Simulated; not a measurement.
# SrNiO3, LDA with spin-orbit coupling: a self-consistent calculation at fixed positions

Program: an electronic-structure code (development build), plane waves with its own PAW datasets. The cell is a known structure type with other elements put in, at an estimated volume. It was generated, and needn't be a real material.

## Input

Lengths are in Å, energies in eV and positions fractional. Keys for the starting density, mixing and convergence are left out.

```yaml
crystal:
  lattice:
    - [3.74192026, 0.0, 0.0]
    - [0.0, 3.74192026, 0.0]
    - [0.0, 0.0, 3.74192026]
  atoms:
    - { symbol: Sr, position: [0.0, 0.0, 0.0] }
    - { symbol: Ni, position: [0.5, 0.5, 0.5], spin: 2, spin_axis: [0.64432, -0.61502, -0.45454] }
    - { symbol: O, position: [0.5, 0.0, 0.5] }
    - { symbol: O, position: [0.0, 0.5, 0.5] }
    - { symbol: O, position: [0.5, 0.5, 0.0] }
kpoints:
  mp_grid: { grid: [5, 5, 5], shift: [0.5, 0.5, 0.5] }
magnetization:
  noncollinear: true
  spin_orbit: true
scf:
  occupations: { method: fermi_dirac, width: 0.0295 }
hamiltonian:
  pseudopotentials: { kind: paw_fr }
  xc: lda
basis:
  ecutwfc: 420
```

## Result

- Free energy: -10884.9345 eV per cell, -2176.9869 eV per atom (its zero depends on the PAW datasets)
- Energy extrapolated to zero smearing: -10884.9286 eV per cell
- Valence electrons: 46
- k-points at the start of the run: 63
- Spin: spinor wavefunctions
- Total spin moment of the cell: about (1.1, -1.0, -0.8) μB

Electrons near each atom are the smooth valence density's integral over a sphere (radii in Å: Sr 1.40, Ni 1.38, O 0.95). The spheres may overlap, only waves up to 11 Å⁻¹ are summed, and the values aren't ionic charges. The spin moments are the program's own, under a smooth weight round each atom that overlaps its neighbours', so an atom can show some of a neighbour's spin and they needn't add up to the total.

| Atom | Electrons | Spin moment (x, y, z), μB |
|---|---|---|
| Sr 1 | 8.19 | 0.01, -0.01, -0.01 |
| Ni 2 | 19.10 | 0.59, -0.56, -0.42 |
| O 3 | 5.64 | 0.22, -0.21, -0.16 |
| O 4 | 5.64 | 0.22, -0.21, -0.16 |
| O 5 | 5.64 | 0.22, -0.21, -0.16 |

Long-wave Fourier components of the smooth valence density, as its integral over the cell times exp(-iG·r), in electrons:

| h k l | d, Å | Re | Im |
|---|---|---|---|
| 0 0 1 | 3.742 | -13.7 | 0.00 |
| 0 1 0 | 3.742 | -13.7 | 0.00 |
| 1 0 0 | 3.742 | -13.7 | 0.00 |
| 0 1 1 | 2.646 | 12.4 | 0.00 |
| 0 1 -1 | 2.646 | 12.4 | 0.00 |
| 1 0 1 | 2.646 | 12.4 | 0.00 |
| 1 0 -1 | 2.646 | 12.4 | 0.00 |
| 1 1 0 | 2.646 | 12.4 | 0.00 |
| 1 -1 0 | 2.646 | 12.4 | 0.00 |
| 1 1 1 | 2.160 | 1.62 | 0.00 |
| 1 1 -1 | 2.160 | 1.62 | 0.00 |
| 1 -1 1 | 2.160 | 1.61 | 0.00 |
| 1 -1 -1 | 2.160 | 1.61 | 0.00 |
| 0 0 2 | 1.871 | 19.8 | 0.00 |

This state isn't known to be the ground state.
